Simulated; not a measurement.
# VPt3, PBEsol: a self-consistent calculation at fixed positions

Program: an electronic-structure code (development build), plane waves with its own PAW datasets. The cell matches entry 2311011 of the Crystallography Open Database, at 1.002 times its volume per atom.

## Input

Lengths are in Å, energies in eV and positions fractional. Keys for the starting density, mixing and convergence are left out.

```yaml
crystal:
  lattice:
    - [0.0, 3.864138, 0.0]
    - [3.864138, 0.0, 0.0]
    - [1.932069, 1.932069, -3.915179]
  atoms:
    - { symbol: V, position: [0.0, 0.0, 0.0] }
    - { symbol: Pt, position: [0.5, 0.5, 0.0] }
    - { symbol: Pt, position: [0.75, 0.25, 0.5] }
    - { symbol: Pt, position: [0.25, 0.75, 0.5] }
kpoints:
  mp_grid: { grid: [5, 5, 5], shift: [0.0, 0.0, 0.5] }
magnetization:
  spin_polarized: false
scf:
  occupations: { method: fermi_dirac }
  lower_state_search: "off"
hamiltonian:
  pseudopotentials: { kind: paw }
  xc: pbesol
basis:
  ecutwfc: 420
```

## Result

- Free energy: -40038.7154 eV per cell, -10009.6788 eV per atom (its zero depends on the PAW datasets)
- Energy extrapolated to zero smearing: -40038.6566 eV per cell
- Valence electrons: 67
- k-points at the start of the run: 18
- Spin: not polarised

Electrons near each atom are the smooth valence density's integral over a sphere (radii in Å: V 1.40, Pt 1.40). The spheres may overlap, only waves up to 11 Å⁻¹ are summed, and the values aren't ionic charges.

| Atom | Electrons |
|---|---|
| V 1 | 12.26 |
| Pt 2 | 17.19 |
| Pt 3 | 17.18 |
| Pt 4 | 17.18 |

Long-wave Fourier components of the smooth valence density, as its integral over the cell times exp(-iG·r), in electrons:

| h k l | d, Å | Re | Im |
|---|---|---|---|
| 0 0 1 | 3.915 | -3.43 | 0.00 |
| 0 1 0 | 3.465 | -3.08 | 0.00 |
| 0 1 1 | 3.465 | -3.08 | 0.00 |
| 1 0 0 | 3.465 | -3.08 | 0.00 |
| 1 0 1 | 3.465 | -3.08 | 0.00 |
| 1 1 1 | 2.732 | -2.16 | 0.00 |
| 1 -1 0 | 2.732 | -2.16 | 0.00 |
| 1 1 0 | 2.241 | 29.2 | 0.00 |
| 1 1 2 | 2.241 | 29.2 | 0.00 |
| 1 -1 1 | 2.241 | 29.2 | 0.00 |
| 1 -1 -1 | 2.241 | 29.2 | 0.00 |
| 0 1 2 | 2.163 | -1.11 | 0.00 |
| 0 1 -1 | 2.163 | -1.11 | 0.00 |
| 1 0 2 | 2.163 | -1.11 | 0.00 |

This state isn't known to be the ground state.
